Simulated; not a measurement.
# Co3N2, PBE: a self-consistent calculation at fixed positions

Program: an electronic-structure code (development build), plane waves with its own PAW datasets. The cell is a crystal's, with a point defect. It was generated, and needn't be a real material.

## Input

Lengths are in Å, energies in eV and positions fractional. Keys for the starting density, mixing and convergence are left out.

```yaml
crystal:
  lattice:
    - [-0.016388, 3.836408, -0.035162]
    - [3.895752, -0.016388, 0.031672]
    - [1.909518, 1.943497, -3.714027]
  atoms:
    - { symbol: Co, position: [0.070041, 0.548319, 0.914762] }
    - { symbol: Co, position: [0.482634, 0.974198, 0.037477] }
    - { symbol: Co, position: [0.72423, 0.758526, 0.500386] }
    - { symbol: "N", position: [0.091021, 0.074843, 0.909686] }
    - { symbol: "N", position: [0.798166, 0.259086, 0.538645] }
kpoints:
  mp_grid: { grid: [5, 5, 5], shift: [0.5, 0.5, 0.0] }
magnetization:
  spin_polarized: false
scf:
  occupations: { method: fermi_dirac }
  lower_state_search: "off"
hamiltonian:
  pseudopotentials: { kind: paw }
  xc: pbe
basis:
  ecutwfc: 420
```

## Result

- Free energy: -16142.3205 eV per cell, -3228.4641 eV per atom (its zero depends on the PAW datasets)
- Energy extrapolated to zero smearing: -16142.1861 eV per cell
- Valence electrons: 61
- k-points at the start of the run: 63
- Spin: not polarised

Electrons near each atom are the smooth valence density's integral over a sphere (radii in Å: Co 1.39, N 1.02). The spheres may overlap, only waves up to 11 Å⁻¹ are summed, and the values aren't ionic charges.

| Atom | Electrons |
|---|---|
| Co 1 | 16.91 |
| Co 2 | 17.19 |
| Co 3 | 16.96 |
| N 4 | 4.85 |
| N 5 | 4.67 |

Long-wave Fourier components of the smooth valence density, as its integral over the cell times exp(-iG·r), in electrons:

| h k l | d, Å | Re | Im |
|---|---|---|---|
| 0 0 1 | 3.712 | 10.9 | 6.86 |
| 0 1 0 | 3.472 | 4.15 | 14.2 |
| 1 0 1 | 3.433 | 3.90 | -13.3 |
| 0 1 1 | 3.426 | 4.22 | -13.5 |
| 1 0 0 | 3.383 | 0.72 | 7.40 |
| 1 -1 0 | 2.744 | -12.0 | 5.27 |
| 1 1 1 | 2.722 | -11.5 | 3.63 |
| 1 -1 1 | 2.233 | -25.7 | -3.37 |
| 1 1 2 | 2.196 | -26.3 | -3.97 |
| 1 1 0 | 2.193 | -24.4 | 0.26 |
| 1 -1 -1 | 2.182 | -24.0 | 0.94 |
| 0 1 -1 | 2.104 | 2.82 | 1.55 |
| 1 0 2 | 2.097 | 0.50 | 21.8 |
| 0 1 2 | 2.074 | 3.51 | -0.51 |

This state isn't known to be the ground state.
